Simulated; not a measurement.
# Cs4N4O12, a composed functional: a self-consistent calculation at fixed positions

Program: an electronic-structure code (development build), plane waves with its own PAW datasets. The cell is a slab in vacuum. It was generated, and needn't be a real material.

## Input

Lengths are in Å, energies in eV and positions fractional. Keys for the starting density, mixing and convergence are left out.

```yaml
crystal:
  lattice:
    - [5.171323, 0.0, 0.0]
    - [0.193106, -7.689049, 0.0]
    - [0.0, 0.0, 23.9168796]
  atoms:
    - { symbol: Cs, position: [0.499735, 0.10041, 0.37952929] }
    - { symbol: Cs, position: [0.492496, 0.526285, 0.53880446] }
    - { symbol: Cs, position: [0.997515, 0.73925, 0.42978848] }
    - { symbol: Cs, position: [0.989889, 0.157998, 0.58811002] }
    - { symbol: "N", position: [0.995364, 0.275044, 0.44514375] }
    - { symbol: "N", position: [0.991809, 0.69847, 0.60369248] }
    - { symbol: "N", position: [0.495321, 0.561938, 0.36532898] }
    - { symbol: "N", position: [0.492615, 0.98686, 0.52368181] }
    - { symbol: O, position: [0.999454, 0.326528, 0.397187] }
    - { symbol: O, position: [0.991259, 0.751422, 0.55503786] }
    - { symbol: O, position: [0.991054, 0.120156, 0.45407804] }
    - { symbol: O, position: [0.985747, 0.544255, 0.61275328] }
    - { symbol: O, position: [0.502682, 0.719264, 0.35539753] }
    - { symbol: O, position: [0.494401, 0.141907, 0.51458632] }
    - { symbol: O, position: [0.498963, 0.51072, 0.4135442] }
    - { symbol: O, position: [0.489086, 0.933261, 0.57105972] }
    - { symbol: O, position: [0.994231, 0.37893, 0.48341528] }
    - { symbol: O, position: [0.990637, 0.797913, 0.64052473] }
    - { symbol: O, position: [0.49624, 0.883974, 0.4865768] }
    - { symbol: O, position: [0.489109, 0.305688, 0.64460247] }
kpoints:
  mp_grid: { grid: [4, 3, 1], shift: [0.0, 0.5, 0.0] }
magnetization:
  spin_polarized: false
scf:
  occupations: { method: fermi_dirac, width: 0.106 }
  lower_state_search: "off"
hamiltonian:
  pseudopotentials: { kind: paw }
  xc: { exchange: pbe, correlation: lda }
efield:
  axis: 3
  dipole_correction: true
basis:
  ecutwfc: 420
```

## Result

- Free energy: -31383.6282 eV per cell, -1569.1814 eV per atom (its zero depends on the PAW datasets)
- Energy extrapolated to zero smearing: -31383.3759 eV per cell
- Valence electrons: 128
- k-points at the start of the run: 7
- Spin: not polarised

Electrons near each atom are the smooth valence density's integral over a sphere (radii in Å: Cs 1.40, N 1.02, O 0.95). The spheres may overlap, only waves up to 11 Å⁻¹ are summed, and the values aren't ionic charges.

| Atom | Electrons |
|---|---|
| Cs 1 | 6.71 |
| Cs 2 | 6.74 |
| Cs 3 | 6.73 |
| Cs 4 | 6.72 |
| N 5 | 7.22 |
| N 6 | 7.36 |
| N 7 | 6.19 |
| N 8 | 7.36 |
| O 9 | 6.10 |
| O 10 | 6.06 |
| O 11 | 6.12 |
| O 12 | 6.08 |
| O 13 | 6.00 |
| O 14 | 6.12 |
| O 15 | 6.04 |
| O 16 | 6.10 |
| O 17 | 6.11 |
| O 18 | 6.15 |
| O 19 | 6.19 |
| O 20 | 5.21 |

Long-wave Fourier components of the smooth valence density, as its integral over the cell times exp(-iG·r), in electrons:

| h k l | d, Å | Re | Im |
|---|---|---|---|
| 0 0 1 | 23.917 | -107 | -0.43 |
| 0 0 2 | 11.958 | 57.4 | 0.41 |
| 0 0 3 | 7.972 | -6.33 | 0.06 |
| 0 1 0 | 7.689 | -1.96 | 2.09 |
| 0 1 1 | 7.320 | -3.36 | 2.64 |
| 0 1 -1 | 7.320 | 2.37 | -3.31 |
| 0 1 2 | 6.468 | 13.1 | -8.70 |
| 0 1 -2 | 6.468 | -0.63 | 1.59 |
| 0 0 4 | 5.979 | -22.0 | -0.64 |
| 0 1 3 | 5.534 | -22.9 | 12.6 |
| 0 1 -3 | 5.534 | -0.43 | 0.63 |
| 1 0 0 | 5.170 | -0.32 | 0.81 |
| 1 0 1 | 5.053 | -1.36 | 10.8 |
| 1 0 -1 | 5.053 | -0.80 | -12.0 |

This state isn't known to be the ground state.
